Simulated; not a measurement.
# RuYBa2O6, r2SCAN +U: a self-consistent calculation at fixed positions

Program: an electronic-structure code (development build), plane waves with its own PAW datasets. The cell is a known structure type with other elements put in, at an estimated volume. It was generated, and needn't be a real material.

## Input

Lengths are in Å, energies in eV and positions fractional. Keys for the starting density, mixing and convergence are left out.

```yaml
crystal:
  lattice:
    - [0.0, 4.14768303, 4.14768303]
    - [4.14768303, 0.0, 4.14768303]
    - [4.14768303, 4.14768303, 0.0]
  atoms:
    - { symbol: Ru, position: [0.0, 0.0, 0.0], spin: -4.0 }
    - { symbol: "Y", position: [0.5, 0.5, 0.5] }
    - { symbol: Ba, position: [0.25, 0.25, 0.25] }
    - { symbol: Ba, position: [0.75, 0.75, 0.75] }
    - { symbol: O, position: [0.768824785, 0.231175215, 0.231175215] }
    - { symbol: O, position: [0.231175215, 0.768824785, 0.768824785] }
    - { symbol: O, position: [0.231175215, 0.768824785, 0.231175215] }
    - { symbol: O, position: [0.768824785, 0.231175215, 0.768824785] }
    - { symbol: O, position: [0.231175215, 0.231175215, 0.768824785] }
    - { symbol: O, position: [0.768824785, 0.768824785, 0.231175215] }
kpoints:
  mp_grid: { grid: [4, 4, 4], shift: [0.0, 0.0, 0.0] }
magnetization:
  spin_polarized: true
scf:
  occupations: { method: gaussian, width: 0.0164 }
hamiltonian:
  pseudopotentials: { kind: paw }
  xc: r2scan
  hubbard:
    projectors: all-electron-ortho-atomic
    sites: [{ species: Ru, l: d, u_eff: 3.33 }]
basis:
  ecutwfc: 500
```

## Result

- Free energy: -25099.7512 eV per cell, -2509.9751 eV per atom (its zero depends on the PAW datasets)
- Valence electrons: 83
- Spin: collinear
- Total spin moment of the cell: about -3.0 μB

Electrons near each atom are the smooth valence density's integral over a sphere (radii in Å: Ru 1.40, Y 1.40, Ba 1.40, O 0.95). The spheres may overlap, only waves up to 11 Å⁻¹ are summed, and the values aren't ionic charges. The spin moments are the program's own, from other spheres that don't overlap.

| Atom | Electrons | Spin moment, μB |
|---|---|---|
| Ru 1 | 16.11 | -1.64 |
| Y 2 | 9.15 | 0.00 |
| Ba 3 | 7.37 | -0.01 |
| Ba 4 | 7.37 | -0.01 |
| O 5 | 5.76 | -0.10 |
| O 6 | 5.76 | -0.10 |
| O 7 | 5.76 | -0.10 |
| O 8 | 5.76 | -0.10 |
| O 9 | 5.76 | -0.10 |
| O 10 | 5.76 | -0.10 |

Eigenvalues of the Hubbard occupation matrices (spin up; spin down):

- Ru 1 4d: 0.33 0.33 0.33 0.46 0.46; 0.51 0.51 0.98 0.98 0.98

Long-wave Fourier components of the smooth valence density, as its integral over the cell times exp(-iG·r), in electrons:

| h k l | d, Å | Re | Im |
|---|---|---|---|
| 0 0 1 | 4.789 | 8.64 | 0.00 |
| 0 1 0 | 4.789 | 8.64 | 0.00 |
| 1 0 0 | 4.789 | 8.64 | 0.00 |
| 1 1 1 | 4.789 | 8.64 | 0.00 |
| 0 1 1 | 4.148 | 18.8 | 0.00 |
| 1 0 1 | 4.148 | 18.8 | 0.00 |
| 1 1 0 | 4.148 | 18.8 | 0.00 |
| 0 1 -1 | 2.933 | 12.3 | 0.00 |
| 1 0 -1 | 2.933 | 12.3 | 0.00 |
| 1 1 2 | 2.933 | 12.3 | 0.00 |
| 1 2 1 | 2.933 | 12.3 | 0.00 |
| 1 -1 0 | 2.933 | 12.3 | 0.00 |
| 2 1 1 | 2.933 | 12.3 | 0.00 |
| 0 1 2 | 2.501 | 2.70 | 0.00 |

This state isn't known to be the ground state.
